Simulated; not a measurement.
# H4PtNa2CdCl2, r2SCAN: a self-consistent calculation at fixed positions

Program: an electronic-structure code (development build), plane waves with its own PAW datasets. The cell is a stack of two films. It was generated, and needn't be a real material.

## Input

Lengths are in Å, energies in eV and positions fractional. Keys for the starting density, mixing and convergence are left out.

```yaml
crystal:
  lattice:
    - [4.196846, 0.007899, 0.0115]
    - [-1.996567, -3.798064, -0.090387]
    - [0.025855, 0.216964, 10.099914]
  atoms:
    - { symbol: H, position: [0.677969, 0.328353, 0.389313] }
    - { symbol: H, position: [0.806646, 0.066799, 0.15406] }
    - { symbol: H, position: [0.384856, 0.739891, 0.144162] }
    - { symbol: H, position: [0.23064, 0.886998, 0.39405] }
    - { symbol: Pt, position: [0.518462, 0.017555, 0.248273] }
    - { symbol: Na, position: [0.213273, 0.323186, 0.415635] }
    - { symbol: Na, position: [0.865411, 0.655727, 0.144884] }
    - { symbol: Cd, position: [0.198674, 0.25504, 0.629381] }
    - { symbol: Cl, position: [0.187469, 0.224381, 0.950597] }
    - { symbol: Cl, position: [0.582362, 0.919464, 0.730934] }
kpoints:
  mp_grid: { grid: [5, 5, 2], shift: [0.0, 0.0, 0.5] }
magnetization:
  spin_polarized: false
scf:
  occupations: { method: fermi_dirac }
  lower_state_search: "off"
hamiltonian:
  pseudopotentials: { kind: paw }
  xc: r2scan
basis:
  ecutwfc: 500
```

## Result

- Free energy: -26013.5067 eV per cell, -2601.3507 eV per atom (its zero depends on the PAW datasets)
- Energy extrapolated to zero smearing: -26013.4700 eV per cell
- Valence electrons: 74
- k-points at the start of the run: 25
- Spin: not polarised

Electrons near each atom are the smooth valence density's integral over a sphere (radii in Å: H 0.66, Pt 1.40, Na 1.40, Cd 1.40, Cl 1.28). The spheres may overlap, only waves up to 11 Å⁻¹ are summed, and the values aren't ionic charges.

| Atom | Electrons |
|---|---|
| H 1 | 0.67 |
| H 2 | 0.82 |
| H 3 | 0.85 |
| H 4 | 0.65 |
| Pt 5 | 17.59 |
| Na 6 | 8.76 |
| Na 7 | 8.52 |
| Cd 8 | 18.57 |
| Cl 9 | 6.14 |
| Cl 10 | 6.14 |

Long-wave Fourier components of the smooth valence density, as its integral over the cell times exp(-iG·r), in electrons:

| h k l | d, Å | Re | Im |
|---|---|---|---|
| 0 0 1 | 10.092 | -9.78 | -8.74 |
| 0 0 2 | 5.046 | -14.8 | -15.8 |
| 0 1 0 | 3.792 | 10.8 | -19.2 |
| 1 0 0 | 3.711 | -4.27 | -16.2 |
| 1 -1 0 | 3.633 | 9.19 | 7.70 |
| 0 1 -1 | 3.602 | -9.25 | 20.1 |
| 1 0 -1 | 3.501 | -11.5 | 6.46 |
| 0 1 1 | 3.499 | 11.3 | 10.6 |
| 1 0 1 | 3.465 | 11.6 | 23.1 |
| 1 -1 1 | 3.447 | -18.8 | 8.87 |
| 1 -1 -1 | 3.389 | 1.52 | -27.1 |
| 0 0 3 | 3.364 | 7.54 | 9.44 |
| 0 1 -2 | 3.097 | -14.4 | -7.55 |
| 1 0 -2 | 3.012 | 14.0 | -4.28 |

This state isn't known to be the ground state.
